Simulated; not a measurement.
# As2EuMn2, PBE: a self-consistent calculation at fixed positions

Program: an electronic-structure code (development build), plane waves with its own PAW datasets. The cell is strained, with displaced atoms. It was generated, and needn't be a real material.

## Input

Lengths are in Å, energies in eV and positions fractional. Keys for the starting density, mixing and convergence are left out.

```yaml
crystal:
  lattice:
    - [2.139569, 3.681936, 0.015085]
    - [-2.131046, 3.677016, 0.020517]
    - [-0.009154, 0.034642, 7.123629]
  atoms:
    - { symbol: As, position: [0.314883, 0.352892, 0.252577] }
    - { symbol: As, position: [0.685179, 0.655151, 0.743952] }
    - { symbol: Eu, position: [0.003911, 0.013511, 0.979581] }
    - { symbol: Mn, position: [0.323506, 0.355866, 0.613275] }
    - { symbol: Mn, position: [0.646324, 0.6653, 0.380481] }
kpoints:
  mp_grid: { grid: [5, 5, 3], shift: [0.5, 0.0, 0.5] }
magnetization:
  spin_polarized: false
scf:
  occupations: { method: fermi_dirac }
  lower_state_search: "off"
hamiltonian:
  pseudopotentials: { kind: paw }
  xc: pbe
basis:
  ecutwfc: 420
```

## Result

- Free energy: -26270.2481 eV per cell, -5254.0496 eV per atom (its zero depends on the PAW datasets)
- Energy extrapolated to zero smearing: -26269.6736 eV per cell
- Valence electrons: 77
- k-points at the start of the run: 38
- Spin: not polarised

Electrons near each atom are the smooth valence density's integral over a sphere (radii in Å: As 1.40, Eu 1.40, Mn 1.40). The spheres may overlap, only waves up to 11 Å⁻¹ are summed, and the values aren't ionic charges.

| Atom | Electrons |
|---|---|
| As 1 | 14.11 |
| As 2 | 14.18 |
| Eu 3 | 14.72 |
| Mn 4 | 14.21 |
| Mn 5 | 14.19 |

Long-wave Fourier components of the smooth valence density, as its integral over the cell times exp(-iG·r), in electrons:

| h k l | d, Å | Re | Im |
|---|---|---|---|
| 0 0 1 | 7.123 | -6.62 | 1.51 |
| 1 0 0 | 3.697 | -9.90 | -1.44 |
| 0 1 0 | 3.690 | -15.0 | 0.24 |
| 1 1 0 | 3.679 | -9.80 | -1.21 |
| 0 0 2 | 3.562 | -9.12 | 2.44 |
| 0 1 1 | 3.286 | 14.6 | -0.30 |
| 1 0 1 | 3.285 | 11.8 | 3.28 |
| 1 1 1 | 3.282 | 22.0 | -0.42 |
| 1 0 -1 | 3.278 | 26.1 | -2.08 |
| 0 1 -1 | 3.267 | 24.7 | -2.56 |
| 1 1 -1 | 3.256 | 12.0 | -1.61 |
| 0 1 2 | 2.572 | 2.98 | 1.83 |
| 1 1 2 | 2.572 | 32.7 | 2.30 |
| 1 0 2 | 2.568 | -0.60 | -0.18 |

This state isn't known to be the ground state.
